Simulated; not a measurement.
# MnAgF3, HSE06: a self-consistent calculation at fixed positions

Program: an electronic-structure code (development build), plane waves with its own PAW datasets. The cell is a known structure type with other elements put in, at an estimated volume. It was generated, and needn't be a real material.

## Input

Lengths are in Å, energies in eV and positions fractional. Keys for the starting density, mixing and convergence are left out.

```yaml
crystal:
  lattice:
    - [3.829765, 0.0, 0.0]
    - [0.0, 3.829765, 0.0]
    - [0.0, 0.0, 3.829765]
  atoms:
    - { symbol: Mn, position: [0.5, 0.5, 0.5], spin: 4.5 }
    - { symbol: Ag, position: [0.0, 0.0, 0.0] }
    - { symbol: F, position: [0.5, 0.5, 0.0] }
    - { symbol: F, position: [0.0, 0.5, 0.5] }
    - { symbol: F, position: [0.5, 0.0, 0.5] }
kpoints:
  mp_grid: { grid: [3, 3, 3], shift: [0, 0, 0] }
magnetization:
  spin_polarized: true
scf:
  occupations: { method: fermi_dirac }
hamiltonian:
  pseudopotentials: { kind: paw }
  xc: hse06
basis:
  ecutwfc: 420
```

## Result

The hybrid ran on the mesh above. Its free energy and density were then corrected to a 5×5×5 mesh, by adding the change that a PBE run showed between the two meshes.

- Free energy: -13917.1328 eV per cell, -2783.4266 eV per atom (its zero depends on the PAW datasets)
- Valence electrons: 55
- k-points at the start of the run: 4
- Spin: collinear
- Total spin moment of the cell: about 4.9 μB

Electrons near each atom are the smooth valence density's integral over a sphere (radii in Å: Mn 1.40, Ag 1.40, F 0.96). The spheres may overlap, only waves up to 11 Å⁻¹ are summed, and the values aren't ionic charges. The spin moments are the program's own, from other spheres that don't overlap.

| Atom | Electrons | Spin moment, μB |
|---|---|---|
| Mn 1 | 15.45 | 3.99 |
| Ag 2 | 17.80 | 0.00 |
| F 3 | 6.83 | 0.09 |
| F 4 | 6.83 | 0.09 |
| F 5 | 6.83 | 0.09 |

Long-wave Fourier components of the smooth valence density, as the integral over the cell of the density times exp(-iG·r), in electrons:

| h k l | d, Å | Re | Im |
|---|---|---|---|
| 0 0 1 | 3.830 | -3.12 | 0.00 |
| 0 1 0 | 3.830 | -3.12 | 0.00 |
| 1 0 0 | 3.830 | -3.12 | 0.00 |
| 0 1 1 | 2.708 | 16.3 | 0.00 |
| 0 1 -1 | 2.708 | 16.3 | 0.00 |
| 1 0 1 | 2.708 | 16.3 | 0.00 |
| 1 0 -1 | 2.708 | 16.3 | 0.00 |
| 1 1 0 | 2.708 | 16.3 | 0.00 |
| 1 -1 0 | 2.708 | 16.3 | 0.00 |
| 1 1 1 | 2.211 | 14.6 | 0.00 |
| 1 1 -1 | 2.211 | 14.6 | 0.00 |
| 1 -1 1 | 2.211 | 14.6 | 0.00 |
| 1 -1 -1 | 2.211 | 14.6 | 0.00 |
| 0 0 2 | 1.915 | 26.9 | 0.00 |

This state isn't known to be the ground state. The atoms' spin moments are those before the correction to the finer mesh.
